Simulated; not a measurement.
# K3Ag3As2, PBE: a self-consistent calculation at fixed positions

Program: an electronic-structure code (development build), plane waves with its own PAW datasets. The cell is strained, with displaced atoms. It was generated, and needn't be a real material.

## Input

Lengths are in Å, energies in eV and positions fractional. Keys for the starting density, mixing and convergence are left out.

```yaml
crystal:
  lattice:
    - [2.993268, 5.20332, 0.008241]
    - [-3.055668, 5.239347, 0.004968]
    - [-3.03098, 1.767516, 7.142658]
  atoms:
    - { symbol: K, position: [0.497492, 0.972912, 0.53301] }
    - { symbol: Ag, position: [0.483263, 0.565662, 0.951369] }
    - { symbol: Ag, position: [0.066573, 0.493956, 0.018724] }
    - { symbol: Ag, position: [0.509276, 0.965236, 0.05081] }
    - { symbol: K, position: [0.087691, 0.781169, 0.292102] }
    - { symbol: K, position: [0.927688, 0.153055, 0.722259] }
    - { symbol: As, position: [0.833586, 0.422579, 0.238453] }
    - { symbol: As, position: [0.268569, 0.410907, 0.736568] }
kpoints:
  mp_grid: { grid: [4, 4, 3], shift: [0.5, 0.5, 0.0] }
magnetization:
  spin_polarized: false
scf:
  occupations: { method: fermi_dirac }
  lower_state_search: "off"
hamiltonian:
  pseudopotentials: { kind: paw }
  xc: pbe
basis:
  ecutwfc: 420
```

## Result

- Free energy: -37099.0079 eV per cell, -4637.3760 eV per atom (its zero depends on the PAW datasets)
- Energy extrapolated to zero smearing: -37099.0069 eV per cell
- Valence electrons: 114
- k-points at the start of the run: 24
- Spin: not polarised

Electrons near each atom are the smooth valence density's integral over a sphere (radii in Å: K 1.40, Ag 1.40, As 1.40). The spheres may overlap, only waves up to 11 Å⁻¹ are summed, and the values aren't ionic charges.

| Atom | Electrons |
|---|---|
| K 1 | 7.82 |
| Ag 2 | 18.02 |
| Ag 3 | 18.24 |
| Ag 4 | 18.08 |
| K 5 | 7.86 |
| K 6 | 7.86 |
| As 7 | 14.20 |
| As 8 | 14.02 |

Long-wave Fourier components of the smooth valence density, as its integral over the cell times exp(-iG·r), in electrons:

| h k l | d, Å | Re | Im |
|---|---|---|---|
| 0 0 1 | 7.142 | 39.6 | -0.52 |
| 0 1 1 | 5.110 | -11.0 | 4.11 |
| 1 1 0 | 5.070 | -17.7 | -2.26 |
| 1 0 0 | 5.062 | -7.28 | -9.74 |
| 0 1 0 | 4.722 | -25.1 | -1.16 |
| 1 1 1 | 4.698 | -24.8 | 3.82 |
| 1 0 -1 | 4.679 | -28.2 | 5.48 |
| 0 1 2 | 3.754 | -0.40 | 6.08 |
| 1 0 1 | 3.738 | 5.47 | -13.6 |
| 1 1 -1 | 3.734 | 3.65 | -8.06 |
| 0 0 2 | 3.571 | 9.12 | -8.51 |
| 0 1 -1 | 3.322 | -27.9 | 8.75 |
| 1 1 2 | 3.317 | -20.9 | 20.4 |
| 1 0 -2 | 3.305 | -29.2 | -4.17 |

This state isn't known to be the ground state.
